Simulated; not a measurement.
# Ba2BiSbO6, r2SCAN: a self-consistent calculation at fixed positions

Program: an electronic-structure code (development build), plane waves with its own PAW datasets. The cell is strained, with displaced atoms. It was generated, and needn't be a real material.

## Input

Lengths are in Å, energies in eV and positions fractional. Keys for the starting density, mixing and convergence are left out.

```yaml
crystal:
  lattice:
    - [-4.404037, 4.117355, -0.060434]
    - [4.388287, -0.076185, 4.182123]
    - [4.368875, 4.082192, -0.056773]
  atoms:
    - { symbol: Ba, position: [0.254347, 0.47897, 0.245488] }
    - { symbol: Ba, position: [0.764708, 0.469232, 0.774419] }
    - { symbol: Bi, position: [0.009262, 0.011212, 0.990777] }
    - { symbol: Sb, position: [0.486338, 0.010941, 0.483901] }
    - { symbol: O, position: [0.724531, 0.995435, 0.269724] }
    - { symbol: O, position: [0.246086, 0.968015, 0.293939] }
    - { symbol: O, position: [0.279531, 0.995881, 0.735577] }
    - { symbol: O, position: [0.707043, 0.974562, 0.742027] }
    - { symbol: O, position: [0.28319, 0.539002, 0.739537] }
    - { symbol: O, position: [0.741369, 0.467123, 0.265361] }
kpoints:
  mp_grid: { grid: [4, 4, 4], shift: [0.0, 0.0, 0.5] }
magnetization:
  spin_polarized: false
scf:
  occupations: { method: fermi_dirac }
  lower_state_search: "off"
hamiltonian:
  pseudopotentials: { kind: paw }
  xc: r2scan
basis:
  ecutwfc: 500
```

## Result

- Free energy: -34255.9221 eV per cell, -3425.5922 eV per atom (its zero depends on the PAW datasets)
- Energy extrapolated to zero smearing: -34255.9221 eV per cell
- Valence electrons: 86
- k-points at the start of the run: 32
- Spin: not polarised

Electrons near each atom are the smooth valence density's integral over a sphere (radii in Å: Ba 1.40, Bi 1.40, Sb 1.40, O 0.95). The spheres may overlap, only waves up to 11 Å⁻¹ are summed, and the values aren't ionic charges.

| Atom | Electrons |
|---|---|
| Ba 1 | 7.36 |
| Ba 2 | 7.36 |
| Bi 3 | 12.78 |
| Sb 4 | 14.48 |
| O 5 | 5.71 |
| O 6 | 5.91 |
| O 7 | 5.76 |
| O 8 | 5.76 |
| O 9 | 5.77 |
| O 10 | 5.79 |

Long-wave Fourier components of the smooth valence density, as the integral over the cell of the density times exp(-iG·r), in electrons:

| h k l | d, Å | Re | Im |
|---|---|---|---|
| 1 -1 0 | 4.932 | -5.55 | -1.19 |
| 0 0 1 | 4.902 | -3.08 | -0.30 |
| 1 0 0 | 4.833 | -4.66 | -1.65 |
| 0 1 1 | 4.810 | -5.47 | -0.63 |
| 1 -1 -1 | 4.386 | 21.4 | 2.59 |
| 0 1 0 | 4.179 | 21.0 | -0.83 |
| 1 0 1 | 4.098 | 21.0 | 1.64 |
| 1 -2 -1 | 3.027 | 14.5 | -1.19 |
| 1 0 -1 | 3.025 | 14.6 | 1.85 |
| 2 -1 0 | 3.007 | 14.5 | -1.98 |
| 0 1 2 | 2.982 | 14.5 | 1.77 |
| 1 -1 1 | 2.968 | 14.0 | 2.30 |
| 1 1 1 | 2.886 | 14.1 | -0.19 |
| 2 -2 -1 | 2.630 | 1.00 | -2.15 |

This state isn't known to be the ground state.
